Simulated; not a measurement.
# K2Te4Nb2, PBE with spin-orbit coupling: a self-consistent calculation at fixed positions

Program: an electronic-structure code (development build), plane waves with its own PAW datasets. The cell is a known structure type with other elements put in, then strained and with its atoms displaced. It was generated, and needn't be a real material.

## Input

Lengths are in Å, energies in eV and positions fractional. Keys for the starting density, mixing and convergence are left out.

```yaml
crystal:
  lattice:
    - [3.53437, -0.028326, -0.018269]
    - [-1.791716, 3.278847, 0.024395]
    - [-0.089454, 0.086284, 17.909179]
  atoms:
    - { symbol: K, position: [0.992172, 0.993079, 0.001932] }
    - { symbol: K, position: [0.99714, 0.986073, 0.498797] }
    - { symbol: Te, position: [0.330328, 0.657754, 0.153291] }
    - { symbol: Te, position: [0.650084, 0.336058, 0.649334] }
    - { symbol: Te, position: [0.308064, 0.655985, 0.353085] }
    - { symbol: Te, position: [0.687069, 0.318085, 0.845115] }
    - { symbol: Nb, position: [0.989485, 0.995689, 0.247383], spin: 1, spin_axis: [-0.00499, 0.00482, 0.99998] }
    - { symbol: Nb, position: [0.004979, 0.023263, 0.755996], spin: 1, spin_axis: [-0.00499, 0.00482, 0.99998] }
kpoints:
  mp_grid: { grid: [6, 6, 1], shift: [0.0, 0.0, 0.0] }
magnetization:
  noncollinear: true
  spin_orbit: true
scf:
  occupations: { method: fermi_dirac }
hamiltonian:
  pseudopotentials: { kind: paw_fr }
  xc: pbe
basis:
  ecutwfc: 420
```

## Result

- Free energy: -40116.7400 eV per cell, -5014.5925 eV per atom (its zero depends on the PAW datasets)
- Energy extrapolated to zero smearing: -40116.7315 eV per cell
- Valence electrons: 108
- k-points at the start of the run: 36
- Spin: spinor wavefunctions, with every site's spin moment under 0.01 μB

Electrons near each atom are the smooth valence density's integral over a sphere (radii in Å: K 1.40, Te 1.40, Nb 1.40). The spheres may overlap, only waves up to 11 Å⁻¹ are summed, and the values aren't ionic charges.

| Atom | Electrons |
|---|---|
| K 1 | 7.88 |
| K 2 | 7.90 |
| Te 3 | 14.37 |
| Te 4 | 14.26 |
| Te 5 | 14.27 |
| Te 6 | 14.44 |
| Nb 7 | 11.41 |
| Nb 8 | 11.51 |

Long-wave Fourier components of the smooth valence density, as its integral over the cell times exp(-iG·r), in electrons:

| h k l | d, Å | Re | Im |
|---|---|---|---|
| 0 0 1 | 17.908 | -0.27 | 0.06 |
| 0 0 2 | 8.954 | -26.8 | 0.46 |
| 0 0 3 | 5.969 | -2.65 | -1.37 |
| 0 0 4 | 4.477 | -7.18 | -0.66 |
| 0 0 5 | 3.582 | 6.24 | -0.65 |
| 0 1 0 | 3.264 | 5.07 | -1.19 |
| 0 1 1 | 3.217 | 30.5 | 0.62 |
| 0 1 -1 | 3.206 | -27.7 | -1.75 |
| 1 -1 0 | 3.128 | 3.96 | 1.22 |
| 1 -1 -1 | 3.088 | -26.0 | 2.27 |
| 1 0 0 | 3.088 | 6.85 | -0.15 |
| 0 1 2 | 3.076 | 2.91 | 3.28 |
| 1 -1 1 | 3.075 | 25.3 | 1.34 |
| 0 1 -2 | 3.058 | 2.40 | 1.20 |

This state isn't known to be the ground state.
